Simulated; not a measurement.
# Rb2Fe4S6, PBE: a self-consistent calculation at fixed positions

Program: an electronic-structure code (development build), plane waves with its own PAW datasets. The cell is strained, with displaced atoms. It was generated, and needn't be a real material.

## Input

Lengths are in Å, energies in eV and positions fractional. Keys for the starting density, mixing and convergence are left out.

```yaml
crystal:
  lattice:
    - [4.413034, 5.644091, 0.027495]
    - [4.449961, -5.674374, -0.069996]
    - [0.025099, -0.047216, -5.459153]
  atoms:
    - { symbol: Rb, position: [0.667002, 0.332032, 0.742131] }
    - { symbol: Rb, position: [0.332066, 0.671456, 0.24256] }
    - { symbol: Fe, position: [0.857428, 0.849525, 0.002503] }
    - { symbol: Fe, position: [0.147335, 0.141879, 0.494451] }
    - { symbol: Fe, position: [0.143391, 0.141864, 0.000334] }
    - { symbol: Fe, position: [0.854964, 0.855561, 0.493322] }
    - { symbol: S, position: [0.11552, 0.890383, 0.750191] }
    - { symbol: S, position: [0.891681, 0.118117, 0.253029] }
    - { symbol: S, position: [0.615655, 0.834538, 0.746681] }
    - { symbol: S, position: [0.391045, 0.169987, 0.246434] }
    - { symbol: S, position: [0.844371, 0.616348, 0.257293] }
    - { symbol: S, position: [0.161902, 0.386763, 0.763203] }
kpoints:
  mp_grid: { grid: [3, 3, 4], shift: [0.5, 0.5, 0.5] }
magnetization:
  spin_polarized: false
scf:
  occupations: { method: fermi_dirac }
  lower_state_search: "off"
hamiltonian:
  pseudopotentials: { kind: paw }
  xc: pbe
basis:
  ecutwfc: 420
```

## Result

- Free energy: -29876.7152 eV per cell, -2489.7263 eV per atom (its zero depends on the PAW datasets)
- Energy extrapolated to zero smearing: -29876.5733 eV per cell
- Valence electrons: 118
- k-points at the start of the run: 18
- Spin: not polarised

Electrons near each atom are the smooth valence density's integral over a sphere (radii in Å: Rb 1.40, Fe 1.40, S 1.32). The spheres may overlap, only waves up to 11 Å⁻¹ are summed, and the values aren't ionic charges.

| Atom | Electrons |
|---|---|
| Rb 1 | 7.45 |
| Rb 2 | 7.45 |
| Fe 3 | 16.12 |
| Fe 4 | 16.12 |
| Fe 5 | 16.22 |
| Fe 6 | 16.19 |
| S 7 | 5.51 |
| S 8 | 5.51 |
| S 9 | 5.38 |
| S 10 | 5.39 |
| S 11 | 5.43 |
| S 12 | 5.36 |

Long-wave Fourier components of the smooth valence density, as its integral over the cell times exp(-iG·r), in electrons:

| h k l | d, Å | Re | Im |
|---|---|---|---|
| 0 1 0 | 7.000 | 34.4 | 0.51 |
| 1 0 0 | 6.955 | 34.7 | -0.33 |
| 1 -1 0 | 5.659 | 54.8 | -1.39 |
| 0 0 1 | 5.458 | 0.10 | -1.35 |
| 1 1 0 | 4.431 | -8.82 | -0.15 |
| 0 1 1 | 4.343 | 3.07 | -0.36 |
| 1 0 -1 | 4.301 | 3.77 | -0.08 |
| 1 0 1 | 4.287 | -2.86 | -1.96 |
| 0 1 -1 | 4.267 | -4.15 | 1.08 |
| 1 -1 -1 | 3.963 | -1.87 | 1.28 |
| 1 -1 1 | 3.895 | 1.91 | -0.64 |
| 0 2 0 | 3.500 | -18.9 | -0.28 |
| 1 -2 0 | 3.479 | 37.7 | -1.02 |
| 2 0 0 | 3.478 | -17.6 | 0.11 |

This state isn't known to be the ground state.
